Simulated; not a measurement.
# Cd4Te4Zn2, a composed functional: a self-consistent calculation at fixed positions

Program: an electronic-structure code (development build), plane waves with its own PAW datasets. The cell is a known structure type with other elements put in, at an estimated volume, with no exact symmetry. It was generated, and needn't be a real material.

## Input

Lengths are in Å, energies in eV and positions fractional. Keys for the starting density, mixing and convergence are left out.

```yaml
crystal:
  lattice:
    - [-0.29515675, 0.03029471, 6.52280235]
    - [7.21299738, 0.13355198, -0.32922395]
    - [3.8815241, 6.708912, -3.3937664]
  atoms:
    - { symbol: Cd, position: [0.190216, 0.165032, 0.32028] }
    - { symbol: Cd, position: [0.889771, 0.833867, 0.726101] }
    - { symbol: Cd, position: [0.348315, 0.467811, 0.723103] }
    - { symbol: Cd, position: [0.700924, 0.527078, 0.281129] }
    - { symbol: Te, position: [0.911012, 0.27996, 0.790019] }
    - { symbol: Te, position: [0.105095, 0.692847, 0.208102] }
    - { symbol: Te, position: [0.611032, 0.086873, 0.209004] }
    - { symbol: Te, position: [0.453304, 0.888583, 0.831986] }
    - { symbol: Zn, position: [0.256552, 0.004779, 0.990176] }
    - { symbol: Zn, position: [0.798394, 0.03369, 0.987619] }
kpoints:
  mp_grid: { grid: [3, 3, 3], shift: [0.0, 0.0, 0.0] }
magnetization:
  spin_polarized: false
scf:
  occupations: { method: fermi_dirac }
  lower_state_search: "off"
hamiltonian:
  pseudopotentials: { kind: paw }
  xc: { exchange: pbe, correlation: lda }
basis:
  ecutwfc: 420
```

## Result

- Free energy: -68097.1605 eV per cell, -6809.7160 eV per atom (its zero depends on the PAW datasets)
- Energy extrapolated to zero smearing: -68097.0966 eV per cell
- Valence electrons: 168
- k-points at the start of the run: 14
- Spin: not polarised

Electrons near each atom are the smooth valence density's integral over a sphere (radii in Å: Cd 1.40, Te 1.40, Zn 1.40). The spheres may overlap, only waves up to 11 Å⁻¹ are summed, and the values aren't ionic charges.

| Atom | Electrons |
|---|---|
| Cd 1 | 18.58 |
| Cd 2 | 18.59 |
| Cd 3 | 18.60 |
| Cd 4 | 18.58 |
| Te 5 | 14.51 |
| Te 6 | 14.21 |
| Te 7 | 14.15 |
| Te 8 | 14.21 |
| Zn 9 | 11.54 |
| Zn 10 | 11.91 |

Long-wave Fourier components of the smooth valence density, as its integral over the cell times exp(-iG·r), in electrons:

| h k l | d, Å | Re | Im |
|---|---|---|---|
| 0 0 1 | 6.653 | 22.5 | 1.82 |
| 0 1 1 | 6.427 | 17.4 | 6.41 |
| 0 1 0 | 6.224 | 19.3 | -2.01 |
| 1 0 0 | 5.870 | 6.07 | 0.46 |
| 1 0 -1 | 5.814 | -4.06 | 1.40 |
| 1 -1 -1 | 5.056 | 14.9 | -2.86 |
| 1 1 0 | 4.617 | -2.28 | 2.39 |
| 1 -1 -2 | 4.060 | -8.37 | -1.07 |
| 1 -1 0 | 3.992 | 9.90 | -2.36 |
| 1 1 1 | 3.854 | -10.9 | 9.89 |
| 0 1 2 | 3.841 | 40.9 | 5.19 |
| 1 1 -1 | 3.736 | 20.5 | -8.68 |
| 0 1 -1 | 3.712 | 34.7 | 1.60 |
| 1 0 1 | 3.685 | -0.78 | 5.57 |

This state isn't known to be the ground state.
